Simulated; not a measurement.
# Ga3Nb, r2SCAN: a self-consistent calculation at fixed positions

Program: an electronic-structure code (development build), plane waves with its own PAW datasets. The cell is a known structure type with other elements put in, at an estimated volume. It was generated, and needn't be a real material.

## Input

Lengths are in Å, energies in eV and positions fractional. Keys for the starting density, mixing and convergence are left out.

```yaml
crystal:
  lattice:
    - [0.0, 3.83019812, 0.0]
    - [3.83019812, 0.0, 0.0]
    - [1.91509906, 1.91509906, -4.51741029]
  atoms:
    - { symbol: Ga, position: [0.5, 0.5, 0.0] }
    - { symbol: Nb, position: [0.0, 0.0, 0.0] }
    - { symbol: Ga, position: [0.75, 0.25, 0.5] }
    - { symbol: Ga, position: [0.25, 0.75, 0.5] }
kpoints:
  mp_grid: { grid: [5, 5, 4], shift: [0.0, 0.0, 0.0] }
magnetization:
  spin_polarized: false
scf:
  occupations: { method: fermi_dirac }
  lower_state_search: "off"
hamiltonian:
  pseudopotentials: { kind: paw }
  xc: r2scan
basis:
  ecutwfc: 500
```

## Result

- Free energy: -15935.7349 eV per cell, -3983.9337 eV per atom (its zero depends on the PAW datasets)
- Energy extrapolated to zero smearing: -15935.7219 eV per cell
- Valence electrons: 52
- k-points at the start of the run: 33
- Spin: not polarised

Electrons near each atom are the smooth valence density's integral over a sphere (radii in Å: Ga 1.40, Nb 1.40). The spheres may overlap, only waves up to 11 Å⁻¹ are summed, and the values aren't ionic charges.

| Atom | Electrons |
|---|---|
| Ga 1 | 12.17 |
| Nb 2 | 11.33 |
| Ga 3 | 12.11 |
| Ga 4 | 12.11 |

Long-wave Fourier components of the smooth valence density, as its integral over the cell times exp(-iG·r), in electrons:

| h k l | d, Å | Re | Im |
|---|---|---|---|
| 0 0 1 | 4.517 | -1.33 | 0.00 |
| 0 1 0 | 3.526 | -1.86 | 0.00 |
| 0 1 1 | 3.526 | -1.86 | 0.00 |
| 1 0 0 | 3.526 | -1.86 | 0.00 |
| 1 0 1 | 3.526 | -1.86 | 0.00 |
| 1 1 1 | 2.708 | -2.62 | 0.00 |
| 1 -1 0 | 2.708 | -2.62 | 0.00 |
| 0 1 2 | 2.367 | -3.02 | 0.00 |
| 0 1 -1 | 2.367 | -3.03 | 0.00 |
| 1 0 2 | 2.367 | -3.02 | 0.00 |
| 1 0 -1 | 2.367 | -3.03 | 0.00 |
| 1 1 0 | 2.323 | 28.0 | 0.00 |
| 1 -1 1 | 2.323 | 28.0 | 0.00 |
| 1 -1 -1 | 2.323 | 28.0 | 0.00 |

This state isn't known to be the ground state.
